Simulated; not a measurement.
# AuNiN2Sr4, B3LYP: a self-consistent calculation at fixed positions

Program: an electronic-structure code (development build), plane waves with its own PAW datasets. The cell is a crystal's, with a point defect. It was generated, and needn't be a real material.

## Input

Lengths are in Å, energies in eV and positions fractional. Keys for the starting density, mixing and convergence are left out.

```yaml
crystal:
  lattice:
    - [3.788632, -0.035417, 0.019807]
    - [1.983115, -9.565874, -0.162501]
    - [-0.027406, -0.095142, -5.085911]
  atoms:
    - { symbol: Au, position: [0.039876, 0.916224, 0.767322] }
    - { symbol: Ni, position: [0.950165, 0.077386, 0.23908] }
    - { symbol: "N", position: [0.806334, 0.401569, 0.753545] }
    - { symbol: "N", position: [0.204082, 0.598759, 0.259075] }
    - { symbol: Sr, position: [0.176564, 0.572022, 0.73301] }
    - { symbol: Sr, position: [0.809526, 0.429302, 0.255987] }
    - { symbol: Sr, position: [0.419659, 0.199716, 0.739509] }
    - { symbol: Sr, position: [0.629464, 0.802388, 0.268771] }
kpoints:
  mp_grid: { grid: [3, 1, 2], shift: [0, 0, 0] }
magnetization:
  spin_polarized: false
scf:
  occupations: { method: fermi_dirac, width: 0.0132 }
hamiltonian:
  pseudopotentials: { kind: paw }
  xc: b3lyp
basis:
  ecutwfc: 420
```

## Result

The hybrid ran on the mesh above. Its free energy and density were then corrected to a 5×2×4 mesh, by adding the change that a BLYP run showed between the two meshes.

- Free energy: -34007.2157 eV per cell, -4250.9020 eV per atom (its zero depends on the PAW datasets)
- Valence electrons: 87
- k-points at the start of the run: 4
- Spin: not polarised

Electrons near each atom are the smooth valence density's integral over a sphere (radii in Å: Au 1.40, Ni 1.38, N 1.02, Sr 1.40). The spheres may overlap, only waves up to 11 Å⁻¹ are summed, and the values aren't ionic charges.

| Atom | Electrons |
|---|---|
| Au 1 | 17.83 |
| Ni 2 | 17.29 |
| N 3 | 4.74 |
| N 4 | 4.75 |
| Sr 5 | 8.26 |
| Sr 6 | 8.23 |
| Sr 7 | 8.04 |
| Sr 8 | 8.07 |

Long-wave Fourier components of the smooth valence density, as its integral over the cell times exp(-iG·r), in electrons:

| h k l | d, Å | Re | Im |
|---|---|---|---|
| 0 1 0 | 9.542 | 12.4 | 0.94 |
| 0 0 1 | 5.083 | 0.34 | -0.42 |
| 0 2 0 | 4.771 | 17.6 | 0.35 |
| 0 1 1 | 4.557 | 0.23 | -1.35 |
| 0 1 -1 | 4.419 | 5.79 | 0.56 |
| 1 1 0 | 3.729 | 21.6 | 2.70 |
| 1 0 0 | 3.702 | 26.1 | 2.70 |
| 0 2 1 | 3.545 | -14.7 | -1.02 |
| 0 2 -1 | 3.416 | 17.6 | 2.74 |
| 1 2 0 | 3.282 | 11.6 | 0.01 |
| 1 -1 0 | 3.228 | 7.94 | 0.74 |
| 0 3 0 | 3.181 | -6.87 | -1.42 |
| 1 0 -1 | 3.019 | -12.2 | 2.25 |
| 1 1 -1 | 3.012 | 16.1 | 1.64 |

This state isn't known to be the ground state.
